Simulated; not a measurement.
# Ga2Pt2Mn2, a composed functional: a self-consistent calculation at fixed positions

Program: an electronic-structure code (development build), plane waves with its own PAW datasets. The cell is a crystal's, with a point defect. It was generated, and needn't be a real material.

## Input

Lengths are in Å, energies in eV and positions fractional. Keys for the starting density, mixing and convergence are left out.

```yaml
crystal:
  lattice:
    - [4.331008, 0.009256, -0.002285]
    - [-2.157488, 3.753588, -0.000462]
    - [-0.002944, -0.002387, 5.56624]
  atoms:
    - { symbol: Ga, position: [0.390477, 0.683341, 0.775687] }
    - { symbol: Ga, position: [0.656245, 0.305883, 0.218256] }
    - { symbol: Pt, position: [0.29684, 0.651977, 0.223162] }
    - { symbol: Mn, position: [0.72957, 0.379483, 0.737964] }
    - { symbol: Mn, position: [0.972639, 0.985378, 0.984099] }
    - { symbol: Pt, position: [0.980409, 0.007429, 0.466915] }
kpoints:
  mp_grid: { grid: [5, 5, 3], shift: [0.5, 0.5, 0.0] }
magnetization:
  spin_polarized: false
scf:
  occupations: { method: fermi_dirac }
  lower_state_search: "off"
hamiltonian:
  pseudopotentials: { kind: paw }
  xc: { exchange: r2scan, correlation: pbe }
basis:
  ecutwfc: 500
```

## Result

- Free energy: -40454.3640 eV per cell, -6742.3940 eV per atom (its zero depends on the PAW datasets)
- Energy extrapolated to zero smearing: -40454.2160 eV per cell
- Valence electrons: 92
- k-points at the start of the run: 38
- Spin: not polarised

Electrons near each atom are the smooth valence density's integral over a sphere (radii in Å: Ga 1.40, Pt 1.40, Mn 1.40). The spheres may overlap, only waves up to 11 Å⁻¹ are summed, and the values aren't ionic charges.

| Atom | Electrons |
|---|---|
| Ga 1 | 12.29 |
| Ga 2 | 12.36 |
| Pt 3 | 17.20 |
| Mn 4 | 14.47 |
| Mn 5 | 14.41 |
| Pt 6 | 16.96 |

Long-wave Fourier components of the smooth valence density, as the integral over the cell of the density times exp(-iG·r), in electrons:

| h k l | d, Å | Re | Im |
|---|---|---|---|
| 0 0 1 | 5.566 | 3.88 | -3.65 |
| 1 0 0 | 3.760 | 5.73 | 4.83 |
| 0 1 0 | 3.758 | 1.01 | 2.77 |
| 1 -1 0 | 3.746 | 0.95 | 5.47 |
| 1 0 -1 | 3.117 | 4.56 | -0.13 |
| 0 1 -1 | 3.116 | -1.51 | 6.40 |
| 1 0 1 | 3.114 | -10.9 | -2.93 |
| 0 1 1 | 3.114 | -3.00 | 0.05 |
| 1 -1 -1 | 3.108 | -4.00 | -1.23 |
| 1 -1 1 | 3.107 | -1.01 | 3.37 |
| 0 0 2 | 2.783 | -16.7 | 0.64 |
| 1 0 -2 | 2.238 | 25.5 | -5.58 |
| 0 1 -2 | 2.237 | 34.3 | -6.96 |
| 0 1 2 | 2.236 | 26.8 | 7.34 |

This state isn't known to be the ground state. Spin polarisation was switched off, and a magnetic state may lie much lower.
